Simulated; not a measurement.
# Ga4Cl4Te4, PBE: a self-consistent calculation at fixed positions

Program: an electronic-structure code (development build), plane waves with its own PAW datasets. The cell matches entry 7221395 of the Crystallography Open Database, at 0.973 times its volume per atom.

## Input

Lengths are in Å, energies in eV and positions fractional. Keys for the starting density, mixing and convergence are left out.

```yaml
crystal:
  lattice:
    - [5.797914, 0.0, 0.0]
    - [0.0, 14.332301, 0.0]
    - [0.0, 0.0, 4.044273]
  atoms:
    - { symbol: Ga, position: [0.0208, 0.3135, 0.0] }
    - { symbol: Ga, position: [0.9792, 0.6865, 0.0] }
    - { symbol: Ga, position: [0.5208, 0.1865, 0.5] }
    - { symbol: Ga, position: [0.4792, 0.8135, 0.5] }
    - { symbol: Cl, position: [0.2636, 0.428, 0.0] }
    - { symbol: Cl, position: [0.7364, 0.572, 0.0] }
    - { symbol: Cl, position: [0.7636, 0.072, 0.5] }
    - { symbol: Cl, position: [0.2364, 0.928, 0.5] }
    - { symbol: Te, position: [0.245, 0.1563, 0.0] }
    - { symbol: Te, position: [0.755, 0.8437, 0.0] }
    - { symbol: Te, position: [0.745, 0.3437, 0.5] }
    - { symbol: Te, position: [0.255, 0.6563, 0.5] }
kpoints:
  mp_grid: { grid: [3, 2, 5], shift: [0.0, 0.5, 0.5] }
magnetization:
  spin_polarized: false
scf:
  occupations: { method: fermi_dirac }
  lower_state_search: "off"
hamiltonian:
  pseudopotentials: { kind: paw }
  xc: pbe
basis:
  ecutwfc: 420
```

## Result

- Free energy: -47378.2208 eV per cell, -3948.1851 eV per atom (its zero depends on the PAW datasets)
- Energy extrapolated to zero smearing: -47378.2208 eV per cell
- Valence electrons: 144
- k-points at the start of the run: 6
- Spin: not polarised

Electrons near each atom are the smooth valence density's integral over a sphere (radii in Å: Ga 1.40, Cl 1.28, Te 1.40). The spheres may overlap, only waves up to 11 Å⁻¹ are summed, and the values aren't ionic charges.

| Atom | Electrons |
|---|---|
| Ga 1 | 12.22 |
| Ga 2 | 12.22 |
| Ga 3 | 12.22 |
| Ga 4 | 12.22 |
| Cl 5 | 6.25 |
| Cl 6 | 6.25 |
| Cl 7 | 6.25 |
| Cl 8 | 6.25 |
| Te 9 | 14.19 |
| Te 10 | 14.19 |
| Te 11 | 14.19 |
| Te 12 | 14.19 |

Long-wave Fourier components of the smooth valence density, as its integral over the cell times exp(-iG·r), in electrons:

| h k l | d, Å | Re | Im |
|---|---|---|---|
| 0 2 0 | 7.166 | -39.7 | 0.00 |
| 1 1 0 | 5.375 | -14.7 | 0.00 |
| 1 -1 0 | 5.375 | -14.7 | 0.00 |
| 1 2 0 | 4.507 | -25.0 | 0.00 |
| 1 -2 0 | 4.507 | 25.0 | 0.00 |
| 0 1 1 | 3.892 | -7.29 | 0.00 |
| 0 1 -1 | 3.892 | -7.29 | 0.00 |
| 1 3 0 | 3.687 | 35.6 | 0.00 |
| 1 -3 0 | 3.687 | 35.6 | 0.00 |
| 0 4 0 | 3.583 | -35.3 | 0.00 |
| 1 0 1 | 3.317 | 37.7 | 0.00 |
| 1 0 -1 | 3.317 | 37.7 | 0.00 |
| 1 1 1 | 3.232 | -44.6 | 0.00 |
| 1 1 -1 | 3.232 | -44.6 | 0.00 |

This state isn't known to be the ground state.
